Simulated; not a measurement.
# Si4Ce4Ir4, a composed functional: a self-consistent calculation at fixed positions

Program: an electronic-structure code (development build), plane waves with its own PAW datasets. The cell matches entry 1535241 of the Crystallography Open Database, at 1.048 times its volume per atom.

## Input

Lengths are in Å, energies in eV and positions fractional. Keys for the starting density, mixing and convergence are left out.

```yaml
crystal:
  lattice:
    - [6.39126405, 0.0, 0.0]
    - [0.0, 6.39126405, 0.0]
    - [0.0, 0.0, 6.39126405]
  atoms:
    - { symbol: Si, position: [0.9089, 0.9089, 0.9089] }
    - { symbol: Si, position: [0.5911, 0.0911, 0.4089] }
    - { symbol: Si, position: [0.4089, 0.5911, 0.0911] }
    - { symbol: Si, position: [0.0911, 0.4089, 0.5911] }
    - { symbol: Ce, position: [0.6183, 0.6183, 0.6183] }
    - { symbol: Ce, position: [0.8817, 0.3817, 0.1183] }
    - { symbol: Ce, position: [0.1183, 0.8817, 0.3817] }
    - { symbol: Ce, position: [0.3817, 0.1183, 0.8817] }
    - { symbol: Ir, position: [0.32816, 0.32816, 0.32816] }
    - { symbol: Ir, position: [0.17184, 0.67184, 0.82816] }
    - { symbol: Ir, position: [0.82816, 0.17184, 0.67184] }
    - { symbol: Ir, position: [0.67184, 0.82816, 0.17184] }
kpoints:
  mp_grid: { grid: [3, 3, 3], shift: [0.5, 0.5, 0.5] }
magnetization:
  spin_polarized: false
scf:
  occupations: { method: fermi_dirac }
  lower_state_search: "off"
hamiltonian:
  pseudopotentials: { kind: paw }
  xc: { exchange: { pbe: 0.84, slater: 0.16 }, correlation: vwn5 }
basis:
  ecutwfc: 420
```

## Result

- Free energy: -76870.4069 eV per cell, -6405.8672 eV per atom (its zero depends on the PAW datasets)
- Energy extrapolated to zero smearing: -76869.9008 eV per cell
- Valence electrons: 132
- k-points at the start of the run: 4
- Spin: not polarised

Electrons near each atom are the smooth valence density's integral over a sphere (radii in Å: Si 1.40, Ce 1.40, Ir 1.40). The spheres may overlap, only waves up to 11 Å⁻¹ are summed, and the values aren't ionic charges.

| Atom | Electrons |
|---|---|
| Si 1 | 3.95 |
| Si 2 | 3.95 |
| Si 3 | 3.95 |
| Si 4 | 3.95 |
| Ce 5 | 9.30 |
| Ce 6 | 9.30 |
| Ce 7 | 9.30 |
| Ce 8 | 9.30 |
| Ir 9 | 16.28 |
| Ir 10 | 16.28 |
| Ir 11 | 16.28 |
| Ir 12 | 16.28 |

Long-wave Fourier components of the smooth valence density, as its integral over the cell times exp(-iG·r), in electrons:

| h k l | d, Å | Re | Im |
|---|---|---|---|
| 0 1 1 | 4.519 | 0.00 | 11.5 |
| 0 1 -1 | 4.519 | 0.00 | 11.5 |
| 1 0 1 | 4.519 | 0.00 | 11.5 |
| 1 0 -1 | 4.519 | 0.00 | -11.5 |
| 1 1 0 | 4.519 | 0.00 | 11.5 |
| 1 -1 0 | 4.519 | 0.00 | 11.5 |
| 1 1 1 | 3.690 | -10.5 | 24.0 |
| 1 1 -1 | 3.690 | -10.5 | -24.0 |
| 1 -1 1 | 3.690 | -10.5 | -24.0 |
| 1 -1 -1 | 3.690 | -10.5 | 24.0 |
| 0 0 2 | 3.196 | -19.8 | 0.00 |
| 0 2 0 | 3.196 | -19.8 | 0.00 |
| 2 0 0 | 3.196 | -19.8 | 0.00 |
| 0 1 2 | 2.858 | 0.00 | 0.46 |

This state isn't known to be the ground state.
